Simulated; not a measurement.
# RbNbO2N, r2SCAN0: a self-consistent calculation at fixed positions

Program: an electronic-structure code (development build), plane waves with its own PAW datasets. The cell is a crystal's, with a point defect. It was generated, and needn't be a real material.

## Input

Lengths are in Å, energies in eV and positions fractional. Keys for the starting density, mixing and convergence are left out.

```yaml
crystal:
  lattice:
    - [4.030033, 0.026935, 0.028908]
    - [0.026935, 4.052161, -0.031775]
    - [0.031118, -0.034204, 4.406527]
  atoms:
    - { symbol: Rb, position: [0.006532, 0.988302, 0.952099] }
    - { symbol: Nb, position: [0.501297, 0.557776, 0.559153], spin: 1.0 }
    - { symbol: O, position: [0.544342, 0.528922, 0.9696] }
    - { symbol: "N", position: [0.469545, 0.001864, 0.51444] }
    - { symbol: O, position: [0.994286, 0.472328, 0.499787] }
kpoints:
  mp_grid: { grid: [5, 5, 4], shift: [0, 0, 0] }
magnetization:
  spin_polarized: true
scf:
  occupations: { method: fermi_dirac }
hamiltonian:
  pseudopotentials: { kind: paw }
  xc: r2scan0
basis:
  ecutwfc: 500
```

## Result

- Free energy: -9363.1915 eV per cell, -1872.6383 eV per atom (its zero depends on the PAW datasets)
- Energy extrapolated to zero smearing: -9363.1914 eV per cell
- Valence electrons: 39
- k-points at the start of the run: 51
- Spin: collinear
- Total spin moment of the cell: about -1.0 μB

Electrons near each atom are the smooth valence density's integral over a sphere (radii in Å: Rb 1.40, Nb 1.40, O 0.95, N 1.02). The spheres may overlap, only waves up to 11 Å⁻¹ are summed, and the values aren't ionic charges. The spin moments are the program's own, from other spheres that don't overlap.

| Atom | Electrons | Spin moment, μB |
|---|---|---|
| Rb 1 | 7.58 | -0.01 |
| Nb 2 | 12.09 | 0.03 |
| O 3 | 5.77 | -0.07 |
| N 4 | 4.91 | -0.59 |
| O 5 | 5.74 | -0.11 |

Long-wave Fourier components of the smooth valence density, as its integral over the cell times exp(-iG·r), in electrons:

| h k l | d, Å | Re | Im |
|---|---|---|---|
| 0 0 1 | 4.406 | -6.95 | 6.51 |
| 0 1 0 | 4.051 | -8.47 | 3.46 |
| 1 0 0 | 4.029 | -6.64 | 0.70 |
| 0 1 -1 | 3.006 | 7.48 | 1.30 |
| 1 0 1 | 2.995 | 4.63 | -0.89 |
| 0 1 1 | 2.959 | 5.18 | -1.86 |
| 1 0 -1 | 2.952 | 4.57 | 3.82 |
| 1 1 0 | 2.877 | 6.15 | -5.68 |
| 1 -1 0 | 2.838 | 6.38 | 1.28 |
| 1 1 -1 | 2.410 | 7.04 | -1.62 |
| 1 -1 1 | 2.409 | 8.27 | 0.79 |
| 1 1 1 | 2.408 | 9.26 | 4.51 |
| 1 -1 -1 | 2.363 | 8.65 | -5.28 |
| 0 0 2 | 2.203 | 14.3 | -0.78 |

This state isn't known to be the ground state.
